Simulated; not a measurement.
# MgAlF5, a composed functional: a self-consistent calculation at fixed positions

Program: an electronic-structure code (development build), plane waves with its own PAW datasets. The cell matches entry 9017774 of the Crystallography Open Database, at 1.040 times its volume per atom.

## Input

Lengths are in Å, energies in eV and positions fractional. Keys for the starting density, mixing and convergence are left out.

```yaml
crystal:
  lattice:
    - [0.0, 0.0, 3.590149]
    - [3.68236, -3.102241, 1.795074]
    - [3.68236, 3.102241, -1.795074]
  atoms:
    - { symbol: Mg, position: [0.0, 0.0, 0.0] }
    - { symbol: Al, position: [0.0, 0.5, 0.5] }
    - { symbol: F, position: [0.0, 0.74, 0.74] }
    - { symbol: F, position: [0.0, 0.26, 0.26] }
    - { symbol: F, position: [0.5, 0.5, 0.5] }
    - { symbol: F, position: [0.71, 0.79, 0.21] }
    - { symbol: F, position: [0.29, 0.21, 0.79] }
kpoints:
  mp_grid: { grid: [6, 4, 4], shift: [0.0, 0.0, 0.0] }
magnetization:
  spin_polarized: false
scf:
  occupations: { method: fermi_dirac }
  lower_state_search: "off"
hamiltonian:
  pseudopotentials: { kind: paw }
  xc: { exchange: { rpw86: 0.82, slater: 0.18 }, correlation: lyp }
basis:
  ecutwfc: 420
```

## Result

- Free energy: -6532.0297 eV per cell, -933.1471 eV per atom (its zero depends on the PAW datasets)
- Energy extrapolated to zero smearing: -6532.0297 eV per cell
- Valence electrons: 48
- k-points at the start of the run: 34
- Spin: not polarised

Electrons near each atom are the smooth valence density's integral over a sphere (radii in Å: Mg 1.40, Al 1.40, F 0.96). The spheres may overlap, only waves up to 11 Å⁻¹ are summed, and the values aren't ionic charges.

| Atom | Electrons |
|---|---|
| Mg 1 | 9.37 |
| Al 2 | 4.97 |
| F 3 | 6.79 |
| F 4 | 6.79 |
| F 5 | 6.83 |
| F 6 | 6.77 |
| F 7 | 6.77 |

Long-wave Fourier components of the smooth valence density, as its integral over the cell times exp(-iG·r), in electrons:

| h k l | d, Å | Re | Im |
|---|---|---|---|
| 0 1 0 | 4.745 | 2.91 | 0.00 |
| 0 0 1 | 4.745 | 2.91 | 0.00 |
| 0 1 1 | 3.682 | 14.3 | 0.00 |
| 1 0 -1 | 3.227 | 0.26 | 0.00 |
| 1 1 0 | 3.227 | 0.26 | 0.00 |
| 1 1 -1 | 3.107 | 10.4 | 0.00 |
| 1 0 0 | 3.107 | 10.4 | 0.00 |
| 0 1 -1 | 3.102 | 14.6 | 0.00 |
| 1 0 -2 | 2.375 | -10.0 | 0.00 |
| 1 2 0 | 2.375 | -10.0 | 0.00 |
| 1 -1 -1 | 2.375 | -10.0 | 0.00 |
| 1 1 1 | 2.375 | -10.0 | 0.00 |
| 0 2 0 | 2.373 | -6.47 | 0.00 |
| 0 0 2 | 2.373 | -6.47 | 0.00 |

This state isn't known to be the ground state.
